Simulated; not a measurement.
# AgCl, a composed functional: a self-consistent calculation at fixed positions

Program: an electronic-structure code (development build), plane waves with its own PAW datasets. The cell is a known structure type with other elements put in, then strained and with its atoms displaced. It was generated, and needn't be a real material.

## Input

Lengths are in Å, energies in eV and positions fractional. Keys for the starting density, mixing and convergence are left out.

```yaml
crystal:
  lattice:
    - [3.559447, -0.018607, 0.021309]
    - [-0.018607, 3.55958, -0.105914]
    - [0.021309, -0.105914, 3.752597]
  atoms:
    - { symbol: Ag, position: [0.006383, 0.991862, 0.993047] }
    - { symbol: Cl, position: [0.498572, 0.508886, 0.493827] }
kpoints:
  mp_grid: { grid: [5, 5, 5], shift: [0.5, 0.0, 0.5] }
magnetization:
  spin_polarized: false
scf:
  occupations: { method: fermi_dirac }
  lower_state_search: "off"
hamiltonian:
  pseudopotentials: { kind: paw }
  xc: { exchange: { rpw86: 0.69, pbe: 0.31 }, correlation: lyp }
basis:
  ecutwfc: 420
```

## Result

- Free energy: -8711.5787 eV per cell, -4355.7893 eV per atom (its zero depends on the PAW datasets)
- Energy extrapolated to zero smearing: -8711.5786 eV per cell
- Valence electrons: 26
- k-points at the start of the run: 63
- Spin: not polarised

Electrons near each atom are the smooth valence density's integral over a sphere (radii in Å: Ag 1.40, Cl 1.28). The spheres may overlap, only waves up to 11 Å⁻¹ are summed, and the values aren't ionic charges.

| Atom | Electrons |
|---|---|
| Ag 1 | 17.70 |
| Cl 2 | 6.12 |

Long-wave Fourier components of the smooth valence density, as its integral over the cell times exp(-iG·r), in electrons:

| h k l | d, Å | Re | Im |
|---|---|---|---|
| 0 0 1 | 3.748 | 9.83 | 0.45 |
| 1 0 0 | 3.559 | 9.69 | -0.60 |
| 0 1 0 | 3.555 | 9.68 | 0.96 |
| 0 1 -1 | 2.657 | 14.4 | -0.18 |
| 1 0 1 | 2.595 | 14.0 | 0.17 |
| 1 0 -1 | 2.566 | 13.8 | -1.02 |
| 1 -1 0 | 2.528 | 13.6 | -0.84 |
| 0 1 1 | 2.508 | 13.5 | 0.99 |
| 1 1 0 | 2.503 | 13.5 | 0.00 |
| 1 -1 1 | 2.145 | 7.56 | -0.62 |
| 1 1 -1 | 2.114 | 7.47 | -0.16 |
| 1 1 1 | 2.050 | 7.27 | 0.49 |
| 1 -1 -1 | 2.050 | 7.20 | -1.22 |
| 0 0 2 | 1.874 | 8.75 | 0.76 |

This state isn't known to be the ground state.
